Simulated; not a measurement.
# O4ClBi2Dy, PBE: a self-consistent calculation at fixed positions

Program: an electronic-structure code (development build), plane waves with its own PAW datasets. The cell is strained, with displaced atoms. It was generated, and needn't be a real material.

## Input

Lengths are in Å, energies in eV and positions fractional. Keys for the starting density, mixing and convergence are left out.

```yaml
crystal:
  lattice:
    - [3.856919, 0.005864, -0.003663]
    - [0.005864, 3.83426, -0.011432]
    - [-0.008448, -0.02637, 8.940168]
  atoms:
    - { symbol: O, position: [0.534048, 0.015202, 0.839672] }
    - { symbol: O, position: [0.94787, 0.43998, 0.844509] }
    - { symbol: O, position: [0.513831, 0.020691, 0.135036] }
    - { symbol: O, position: [0.986389, 0.495285, 0.170163] }
    - { symbol: Cl, position: [0.010334, 0.988888, 0.507153] }
    - { symbol: Bi, position: [0.470228, 0.514299, 0.728521] }
    - { symbol: Bi, position: [0.493378, 0.5263, 0.263813] }
    - { symbol: Dy, position: [0.022528, 0.982432, 0.99183] }
kpoints:
  mp_grid: { grid: [5, 5, 2], shift: [0.5, 0.5, 0.5] }
magnetization:
  spin_polarized: false
scf:
  occupations: { method: fermi_dirac }
  lower_state_search: "off"
hamiltonian:
  pseudopotentials: { kind: paw }
  xc: pbe
basis:
  ecutwfc: 420
```

## Result

- Free energy: -38748.0406 eV per cell, -4843.5051 eV per atom (its zero depends on the PAW datasets)
- Energy extrapolated to zero smearing: -38747.6929 eV per cell
- Valence electrons: 81
- k-points at the start of the run: 25
- Spin: not polarised

Electrons near each atom are the smooth valence density's integral over a sphere (radii in Å: O 0.95, Cl 1.28, Bi 1.40, Dy 1.40). The spheres may overlap, only waves up to 11 Å⁻¹ are summed, and the values aren't ionic charges.

| Atom | Electrons |
|---|---|
| O 1 | 5.73 |
| O 2 | 5.73 |
| O 3 | 5.71 |
| O 4 | 5.75 |
| Cl 5 | 6.19 |
| Bi 6 | 12.84 |
| Bi 7 | 12.87 |
| Dy 8 | 17.99 |

Long-wave Fourier components of the smooth valence density, as its integral over the cell times exp(-iG·r), in electrons:

| h k l | d, Å | Re | Im |
|---|---|---|---|
| 0 0 1 | 8.940 | 22.1 | 1.45 |
| 0 0 2 | 4.470 | -7.88 | 0.09 |
| 1 0 0 | 3.857 | -0.12 | -1.00 |
| 0 1 0 | 3.834 | 0.37 | 1.23 |
| 1 0 -1 | 3.544 | 10.9 | 0.28 |
| 1 0 1 | 3.539 | 10.8 | 0.79 |
| 0 1 -1 | 3.531 | 10.8 | -2.67 |
| 0 1 1 | 3.516 | 14.5 | 1.13 |
| 0 0 3 | 2.980 | -2.96 | 2.03 |
| 1 0 -2 | 2.923 | 30.5 | -3.71 |
| 0 1 -2 | 2.919 | 30.8 | -0.56 |
| 1 0 2 | 2.917 | 27.1 | 0.81 |
| 0 1 2 | 2.902 | 32.7 | 1.84 |
| 1 1 0 | 2.723 | 13.1 | -1.57 |

This state isn't known to be the ground state.
